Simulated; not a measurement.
# Cr2Cl4, r2SCAN: a self-consistent calculation at fixed positions

Program: an electronic-structure code (development build), plane waves with its own PAW datasets. The cell is a slab in vacuum. It was generated, and needn't be a real material.

## Input

Lengths are in Å, energies in eV and positions fractional. Keys for the starting density, mixing and convergence are left out.

```yaml
crystal:
  lattice:
    - [3.446908, 0.0, 0.0]
    - [0.055184, -5.892997, 0.0]
    - [0.0, 0.0, 22.92739318]
  atoms:
    - { symbol: Cr, position: [0.035021, 0.982219, 0.37073556] }
    - { symbol: Cr, position: [0.466132, 0.480226, 0.51222505] }
    - { symbol: Cl, position: [0.042413, 0.271865, 0.49161483] }
    - { symbol: Cl, position: [0.943908, 0.737128, 0.56281652] }
    - { symbol: Cl, position: [0.50549, 0.246216, 0.62926444] }
    - { symbol: Cl, position: [0.471147, 0.797612, 0.41366814] }
kpoints:
  mp_grid: { grid: [5, 3, 1], shift: [0.5, 0.0, 0.0] }
magnetization:
  spin_polarized: false
scf:
  occupations: { method: cold, width: 0.0155 }
  lower_state_search: "off"
hamiltonian:
  pseudopotentials: { kind: paw }
  xc: r2scan
efield:
  axis: 3
  dipole_correction: true
  amplitude: 0.175
basis:
  ecutwfc: 500
```

## Result

- Free energy: -11095.3513 eV per cell, -1849.2252 eV per atom (its zero depends on the PAW datasets)
- Energy extrapolated to zero smearing: -11095.3507 eV per cell
- Valence electrons: 56
- k-points at the start of the run: 8
- Spin: not polarised

Electrons near each atom are the smooth valence density's integral over a sphere (radii in Å: Cr 1.40, Cl 1.28). The spheres may overlap, only waves up to 11 Å⁻¹ are summed, and the values aren't ionic charges.

| Atom | Electrons |
|---|---|
| Cr 1 | 13.10 |
| Cr 2 | 13.37 |
| Cl 3 | 6.44 |
| Cl 4 | 6.12 |
| Cl 5 | 5.94 |
| Cl 6 | 6.34 |

Long-wave Fourier components of the smooth valence density, as the integral over the cell of the density times exp(-iG·r), in electrons:

| h k l | d, Å | Re | Im |
|---|---|---|---|
| 0 0 1 | 22.927 | -47.3 | -5.18 |
| 0 0 2 | 11.464 | 26.6 | 6.49 |
| 0 0 3 | 7.643 | -6.06 | -2.72 |
| 0 1 0 | 5.893 | 0.67 | -0.26 |
| 0 0 4 | 5.732 | -4.02 | -4.17 |
| 0 1 1 | 5.707 | 9.02 | -10.5 |
| 0 1 -1 | 5.707 | -2.38 | 10.8 |
| 0 1 2 | 5.241 | -19.9 | 14.8 |
| 0 1 -2 | 5.241 | -5.18 | -15.5 |
| 0 1 3 | 4.667 | 24.6 | -9.84 |
| 0 1 -3 | 4.667 | 16.9 | 13.6 |
| 0 0 5 | 4.585 | 1.39 | 10.5 |
| 0 1 4 | 4.109 | -20.4 | -1.48 |
| 0 1 -4 | 4.109 | -25.0 | -8.54 |

This state isn't known to be the ground state. Spin polarisation was switched off, and a magnetic state may lie much lower.
